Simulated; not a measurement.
# U2, a composed functional: a self-consistent calculation at fixed positions

Program: an electronic-structure code (development build), plane waves with its own PAW datasets. The cell is a known structure type with other elements put in, at an estimated volume. It was generated, and needn't be a real material.

## Input

Lengths are in Å, energies in eV and positions fractional. Keys for the starting density, mixing and convergence are left out.

```yaml
crystal:
  lattice:
    - [1.759504, 3.047549, 0.0]
    - [-1.759504, 3.047549, 0.0]
    - [0.0, 0.0, 5.535358]
  atoms:
    - { symbol: U, position: [0.33333, 0.33334, 0.25] }
    - { symbol: U, position: [0.66666, 0.66667, 0.75] }
kpoints:
  mp_grid: { grid: [6, 6, 3], shift: [0.0, 0.0, 0.0] }
magnetization:
  spin_polarized: false
scf:
  occupations: { method: fermi_dirac }
  lower_state_search: "off"
hamiltonian:
  pseudopotentials: { kind: paw }
  xc: { exchange: rpbe, correlation: pbe }
basis:
  ecutwfc: 420
```

## Result

- Free energy: -28217.2138 eV per cell, -14108.6069 eV per atom (its zero depends on the PAW datasets)
- Energy extrapolated to zero smearing: -28217.0004 eV per cell
- Valence electrons: 28
- k-points at the start of the run: 14
- Spin: not polarised

Electrons near each atom are the smooth valence density's integral over a sphere (radii in Å: U 1.40). The spheres may overlap, only waves up to 11 Å⁻¹ are summed, and the values aren't ionic charges.

| Atom | Electrons |
|---|---|
| U 1 | 10.91 |
| U 2 | 10.91 |

Long-wave Fourier components of the smooth valence density, as the integral over the cell of the density times exp(-iG·r), in electrons:

| h k l | d, Å | Re | Im |
|---|---|---|---|
| 0 1 0 | 3.047 | -5.57 | 0.00 |
| 1 0 0 | 3.047 | -5.57 | 0.00 |
| 1 1 0 | 3.047 | -5.57 | 0.00 |
| 0 0 2 | 2.768 | -9.27 | 0.00 |
| 0 1 1 | 2.670 | -7.50 | 0.00 |
| 0 1 -1 | 2.670 | 7.50 | 0.00 |
| 1 0 1 | 2.670 | -7.50 | 0.00 |
| 1 0 -1 | 2.670 | 7.50 | 0.00 |
| 1 1 1 | 2.670 | 7.50 | 0.00 |
| 1 1 -1 | 2.670 | -7.50 | 0.00 |
| 0 1 2 | 2.049 | 2.24 | 0.00 |
| 0 1 -2 | 2.049 | 2.24 | 0.00 |
| 1 0 2 | 2.049 | 2.24 | 0.00 |
| 1 0 -2 | 2.049 | 2.24 | 0.00 |

This state isn't known to be the ground state.
